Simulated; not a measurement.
# Be4Sr2B4, r2SCAN0: a self-consistent calculation at fixed positions

Program: an electronic-structure code (development build), plane waves with its own PAW datasets. The cell is a known structure type with other elements put in, then strained and with its atoms displaced. It was generated, and needn't be a real material.

## Input

Lengths are in Å, energies in eV and positions fractional. Keys for the starting density, mixing and convergence are left out.

```yaml
crystal:
  lattice:
    - [-2.836264, 2.882418, 3.616164]
    - [2.813099, -2.755791, 3.504655]
    - [2.778259, 2.697786, -3.5219]
  atoms:
    - { symbol: Be, position: [0.870032, 0.364186, 0.238391] }
    - { symbol: Be, position: [0.386852, 0.130242, 0.506419] }
    - { symbol: Be, position: [0.121698, 0.619057, 0.740117] }
    - { symbol: Be, position: [0.624908, 0.882989, 0.504719] }
    - { symbol: Sr, position: [0.253065, 0.25539, 0.0038] }
    - { symbol: Sr, position: [0.742464, 0.746224, 0.984971] }
    - { symbol: B, position: [0.32111, 0.826027, 0.148269] }
    - { symbol: B, position: [0.816672, 0.666085, 0.501223] }
    - { symbol: B, position: [0.660745, 0.154631, 0.827972] }
    - { symbol: B, position: [0.165038, 0.334626, 0.506714] }
kpoints:
  mp_grid: { grid: [2, 3, 3], shift: [0, 0, 0] }
magnetization:
  spin_polarized: false
scf:
  occupations: { method: fermi_dirac }
hamiltonian:
  pseudopotentials: { kind: paw }
  xc: r2scan0
basis:
  ecutwfc: 500
```

## Result

The hybrid ran on the mesh above. Its free energy and density were then corrected to a 4×4×5 mesh, by adding the change that an r2SCAN run showed between the two meshes.

- Free energy: -8097.2360 eV per cell, -809.7236 eV per atom (its zero depends on the PAW datasets)
- Valence electrons: 40
- k-points at the start of the run: 10
- Spin: not polarised

Electrons near each atom are the smooth valence density's integral over a sphere (radii in Å: Be 1.31, Sr 1.40, B 1.15). The spheres may overlap, only waves up to 11 Å⁻¹ are summed, and the values aren't ionic charges.

| Atom | Electrons |
|---|---|
| Be 1 | 3.41 |
| Be 2 | 3.46 |
| Be 3 | 3.62 |
| Be 4 | 3.59 |
| Sr 5 | 8.33 |
| Sr 6 | 8.34 |
| B 7 | 3.11 |
| B 8 | 3.08 |
| B 9 | 3.29 |
| B 10 | 3.16 |

Long-wave Fourier components of the smooth valence density, as its integral over the cell times exp(-iG·r), in electrons:

| h k l | d, Å | Re | Im |
|---|---|---|---|
| 1 0 0 | 4.465 | -0.65 | 0.12 |
| 1 0 -1 | 4.409 | 0.46 | -0.11 |
| 0 1 0 | 4.384 | -0.30 | -0.05 |
| 0 1 -1 | 4.318 | 0.57 | 0.03 |
| 1 -1 0 | 3.990 | 8.18 | 0.48 |
| 0 0 1 | 3.908 | 8.17 | 0.84 |
| 1 1 -1 | 3.559 | 0.14 | 0.71 |
| 1 -1 -1 | 2.795 | 6.13 | -0.11 |
| 1 -1 1 | 2.788 | 5.86 | 0.21 |
| 2 0 -1 | 2.695 | -10.4 | 0.21 |
| 1 1 0 | 2.658 | -10.1 | 0.08 |
| 0 2 -1 | 2.618 | -9.92 | 0.18 |
| 1 1 -2 | 2.605 | -9.63 | 0.13 |
| 2 -1 0 | 2.398 | 1.37 | 0.24 |

This state isn't known to be the ground state.
